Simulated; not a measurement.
# CH3F, a composed functional: a self-consistent calculation at fixed positions

Program: an electronic-structure code (development build), plane waves with its own PAW datasets. The system is an isolated atom, molecule or cluster in a periodic box.

## Input

Lengths are in Å, energies in eV and positions fractional. Keys for the starting density, mixing and convergence are left out.

```yaml
crystal:
  lattice:
    - [9.424005, 0.0, 0.0]
    - [0.0, 10.052178, 0.0]
    - [0.0, 0.0, 9.737678]
  atoms:
    - { symbol: C, position: [0.538696153, 0.472558171, 0.491080095] }
    - { symbol: H, position: [0.425288691, 0.449316581, 0.49889739] }
    - { symbol: H, position: [0.573579287, 0.398711894, 0.411589176] }
    - { symbol: H, position: [0.574711309, 0.451782675, 0.588410824] }
    - { symbol: F, position: [0.562213734, 0.601288106, 0.467258818] }
kpoints:
  mp_grid: { grid: [1, 1, 1], shift: [0.0, 0.0, 0.0] }
magnetization:
  spin_polarized: false
scf:
  occupations: { method: fermi_dirac, width: 0.0924 }
  lower_state_search: "off"
hamiltonian:
  pseudopotentials: { kind: paw }
  xc: { exchange: r2scan, correlation: pbe }
basis:
  ecutwfc: 500
```

## Result

- Free energy: -1109.3887 eV per cell, -221.8777 eV per atom (its zero depends on the PAW datasets)
- Energy extrapolated to zero smearing: -1109.3887 eV per cell
- Valence electrons: 14
- k-points at the start of the run: 1
- Spin: not polarised

Electrons near each atom are the smooth valence density's integral over a sphere (radii in Å: C 1.06, H 0.66, F 0.96). The spheres may overlap, only waves up to 11 Å⁻¹ are summed, and the values aren't ionic charges.

| Atom | Electrons |
|---|---|
| C 1 | 5.05 |
| H 2 | 0.90 |
| H 3 | 0.85 |
| H 4 | 0.98 |
| F 5 | 6.91 |

Long-wave Fourier components of the smooth valence density, as its integral over the cell times exp(-iG·r), in electrons:

| h k l | d, Å | Re | Im |
|---|---|---|---|
| 0 1 0 | 10.052 | -11.8 | 2.41 |
| 0 0 1 | 9.738 | -13.1 | -1.65 |
| 1 0 0 | 9.424 | -12.5 | 3.96 |
| 0 1 1 | 6.994 | 11.7 | -1.14 |
| 0 1 -1 | 6.994 | 10.4 | -3.64 |
| 1 1 0 | 6.875 | 9.40 | -5.42 |
| 1 -1 0 | 6.875 | 11.7 | -1.05 |
| 1 0 1 | 6.772 | 12.3 | -2.18 |
| 1 0 -1 | 6.772 | 11.1 | -5.14 |
| 1 1 1 | 5.616 | -9.76 | 4.27 |
| 1 1 -1 | 5.616 | -7.71 | 6.04 |
| 1 -1 1 | 5.616 | -10.9 | -0.56 |
| 1 -1 -1 | 5.616 | -11.2 | 2.19 |
| 0 2 0 | 5.026 | 6.50 | -3.29 |

This state isn't known to be the ground state.
